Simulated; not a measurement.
# B2Ca2, PBE: a self-consistent calculation at fixed positions

Program: an electronic-structure code (development build), plane waves with its own PAW datasets. The cell is a known structure type with other elements put in, at an estimated volume. It was generated, and needn't be a real material.

## Input

Lengths are in Å, energies in eV and positions fractional. Keys for the starting density, mixing and convergence are left out.

```yaml
crystal:
  lattice:
    - [-3.628705, 0.0, 0.0]
    - [0.0, -4.259784, 0.0]
    - [0.0, 2.129892, 5.009191]
  atoms:
    - { symbol: B, position: [0.75, 0.07, 0.14] }
    - { symbol: B, position: [0.25, 0.93, 0.86] }
    - { symbol: Ca, position: [0.75, 0.36, 0.72] }
    - { symbol: Ca, position: [0.25, 0.64, 0.28] }
kpoints:
  mp_grid: { grid: [5, 5, 4], shift: [0.0, 0.5, 0.0] }
magnetization:
  spin_polarized: false
scf:
  occupations: { method: fermi_dirac }
  lower_state_search: "off"
hamiltonian:
  pseudopotentials: { kind: paw }
  xc: pbe
basis:
  ecutwfc: 420
```

## Result

- Free energy: -3943.6846 eV per cell, -985.9212 eV per atom (its zero depends on the PAW datasets)
- Energy extrapolated to zero smearing: -3943.6224 eV per cell
- Valence electrons: 26
- k-points at the start of the run: 33
- Spin: not polarised

Electrons near each atom are the smooth valence density's integral over a sphere (radii in Å: B 1.15, Ca 1.40). The spheres may overlap, only waves up to 11 Å⁻¹ are summed, and the values aren't ionic charges.

| Atom | Electrons |
|---|---|
| B 1 | 2.34 |
| B 2 | 2.34 |
| Ca 3 | 8.49 |
| Ca 4 | 8.49 |

Long-wave Fourier components of the smooth valence density, as its integral over the cell times exp(-iG·r), in electrons:

| h k l | d, Å | Re | Im |
|---|---|---|---|
| 0 0 1 | 5.009 | 0.09 | 0.00 |
| 0 1 0 | 3.920 | -5.17 | 0.00 |
| 0 1 -1 | 3.920 | -5.17 | 0.00 |
| 1 0 1 | 2.939 | -8.77 | 0.00 |
| 1 0 -1 | 2.939 | 8.77 | 0.00 |
| 1 1 0 | 2.663 | 8.76 | 0.00 |
| 1 1 -1 | 2.663 | -8.76 | 0.00 |
| 1 -1 0 | 2.663 | -8.76 | 0.00 |
| 1 -1 1 | 2.663 | 8.76 | 0.00 |
| 0 1 1 | 2.628 | 9.11 | 0.00 |
| 0 1 -2 | 2.628 | 9.10 | 0.00 |
| 0 0 2 | 2.505 | -9.39 | 0.00 |
| 0 2 -1 | 2.130 | 8.70 | 0.00 |
| 1 1 1 | 2.128 | 4.69 | 0.00 |

This state isn't known to be the ground state.
